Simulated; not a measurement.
# F6TiK2, PBE +U: a self-consistent calculation at fixed positions

Program: an electronic-structure code (development build), plane waves with its own PAW datasets. The cell is a slab in vacuum. It was generated, and needn't be a real material.

## Input

Lengths are in Å, energies in eV and positions fractional. Keys for the starting density, mixing and convergence are left out.

```yaml
crystal:
  lattice:
    - [7.416259, 0.0, 0.0]
    - [-2.230217, 5.286444, 0.0]
    - [0.0, 0.0, 19.75698812]
  atoms:
    - { symbol: F, position: [0.711032, 0.614921, 0.56977248] }
    - { symbol: F, position: [0.768173, 0.104772, 0.56653732] }
    - { symbol: F, position: [0.490801, 0.757059, 0.49218624] }
    - { symbol: F, position: [0.801789, 0.153507, 0.43761144] }
    - { symbol: F, position: [0.058998, 0.03529, 0.50845472] }
    - { symbol: F, position: [0.815079, 0.691787, 0.43022752] }
    - { symbol: Ti, position: [0.790633, 0.888492, 0.50835371] }
    - { symbol: K, position: [0.064127, 0.525517, 0.510954] }
    - { symbol: K, position: [0.426694, 0.234195, 0.50127812] }
kpoints:
  mp_grid: { grid: [3, 4, 1], shift: [0.0, 0.5, 0.0] }
magnetization:
  spin_polarized: false
scf:
  occupations: { method: fermi_dirac, width: 0.0524 }
hamiltonian:
  pseudopotentials: { kind: paw }
  xc: pbe
  hubbard:
    projectors: all-electron-ortho-atomic
    sites: [{ species: Ti, l: d, u_eff: 6.79 }]
efield:
  axis: 3
  dipole_correction: true
  amplitude: -0.242
basis:
  ecutwfc: 420
```

## Result

- Free energy: -10430.9139 eV per cell, -1158.9904 eV per atom (its zero depends on the PAW datasets)
- Energy extrapolated to zero smearing: -10430.9139 eV per cell
- Valence electrons: 72
- k-points at the start of the run: 6
- Spin: not polarised

Electrons near each atom are the smooth valence density's integral over a sphere (radii in Å: F 0.96, Ti 1.40, K 1.40). The spheres may overlap, only waves up to 11 Å⁻¹ are summed, and the values aren't ionic charges.

| Atom | Electrons |
|---|---|
| F 1 | 6.72 |
| F 2 | 6.78 |
| F 3 | 6.69 |
| F 4 | 6.67 |
| F 5 | 6.76 |
| F 6 | 6.68 |
| Ti 7 | 12.05 |
| K 8 | 7.81 |
| K 9 | 7.80 |

Eigenvalues of the Hubbard occupation matrices (for one spin):

- Ti 7 3d: 0.12 0.13 0.15 0.24 0.27

Long-wave Fourier components of the smooth valence density, as its integral over the cell times exp(-iG·r), in electrons:

| h k l | d, Å | Re | Im |
|---|---|---|---|
| 0 0 1 | 19.757 | -68.7 | 1.41 |
| 0 0 2 | 9.879 | 59.5 | -2.62 |
| 1 0 0 | 6.833 | 6.26 | 27.0 |
| 0 0 3 | 6.586 | -46.5 | 3.52 |
| 1 0 1 | 6.458 | -6.43 | -25.7 |
| 1 0 -1 | 6.458 | -5.26 | -23.3 |
| 1 0 2 | 5.620 | 5.70 | 19.4 |
| 1 0 -2 | 5.620 | 3.70 | 15.6 |
| 1 -1 0 | 5.294 | 12.0 | 8.80 |
| 0 1 0 | 5.286 | 9.32 | 6.46 |
| 1 -1 1 | 5.114 | -12.1 | -7.85 |
| 1 -1 -1 | 5.114 | -10.9 | -9.40 |
| 0 1 1 | 5.107 | -8.81 | -6.37 |
| 0 1 -1 | 5.107 | -9.61 | -5.95 |

This state isn't known to be the ground state.
